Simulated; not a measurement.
# Se6Br2, PBE: a self-consistent calculation at fixed positions

Program: an electronic-structure code (development build), plane waves with its own PAW datasets. The cell is a known structure type with other elements put in, then strained and with its atoms displaced. It was generated, and needn't be a real material.

## Input

Lengths are in Å, energies in eV and positions fractional. Keys for the starting density, mixing and convergence are left out.

```yaml
crystal:
  lattice:
    - [3.174688, 4.419105, 0.011535]
    - [3.198376, -4.43634, -0.029201]
    - [0.022016, -0.036938, -7.904962]
  atoms:
    - { symbol: Se, position: [0.133849, 0.87114, 0.042954] }
    - { symbol: Se, position: [0.884598, 0.132113, 0.533354] }
    - { symbol: Se, position: [0.55733, 0.434452, 0.785493] }
    - { symbol: Se, position: [0.431374, 0.566512, 0.279588] }
    - { symbol: Se, position: [0.250617, 0.781498, 0.693118] }
    - { symbol: Se, position: [0.762787, 0.240318, 0.192008] }
    - { symbol: Br, position: [0.320042, 0.650481, 0.921081] }
    - { symbol: Br, position: [0.653516, 0.341208, 0.440786] }
kpoints:
  mp_grid: { grid: [4, 4, 3], shift: [0.0, 0.5, 0.0] }
magnetization:
  spin_polarized: false
scf:
  occupations: { method: fermi_dirac }
  lower_state_search: "off"
hamiltonian:
  pseudopotentials: { kind: paw }
  xc: pbe
basis:
  ecutwfc: 420
```

## Result

- Free energy: -38368.3035 eV per cell, -4796.0379 eV per atom (its zero depends on the PAW datasets)
- Energy extrapolated to zero smearing: -38368.1731 eV per cell
- Valence electrons: 110
- k-points at the start of the run: 24
- Spin: not polarised

Electrons near each atom are the smooth valence density's integral over a sphere (radii in Å: Se 1.40, Br 1.40). The spheres may overlap, only waves up to 11 Å⁻¹ are summed, and the values aren't ionic charges.

| Atom | Electrons |
|---|---|
| Se 1 | 15.18 |
| Se 2 | 15.15 |
| Se 3 | 14.95 |
| Se 4 | 14.88 |
| Se 5 | 15.22 |
| Se 6 | 14.92 |
| Br 7 | 7.06 |
| Br 8 | 6.74 |

Long-wave Fourier components of the smooth valence density, as its integral over the cell times exp(-iG·r), in electrons:

| h k l | d, Å | Re | Im |
|---|---|---|---|
| 0 0 1 | 7.905 | 0.10 | -0.28 |
| 0 1 0 | 5.186 | -8.60 | -0.50 |
| 1 0 0 | 5.160 | -9.89 | -2.47 |
| 1 -1 0 | 4.428 | -12.3 | -0.16 |
| 0 1 1 | 4.356 | -13.2 | 14.7 |
| 1 0 -1 | 4.322 | -13.7 | -11.9 |
| 1 0 1 | 4.319 | 12.5 | -15.0 |
| 0 1 -1 | 4.316 | 11.2 | 13.0 |
| 0 0 2 | 3.952 | -14.6 | -12.1 |
| 1 -1 -1 | 3.878 | -13.8 | -20.8 |
| 1 -1 1 | 3.848 | 11.6 | -19.5 |
| 1 1 0 | 3.187 | 72.5 | -2.57 |
| 0 1 2 | 3.159 | 28.5 | -20.8 |
| 1 0 -2 | 3.139 | 30.8 | 18.9 |

This state isn't known to be the ground state.
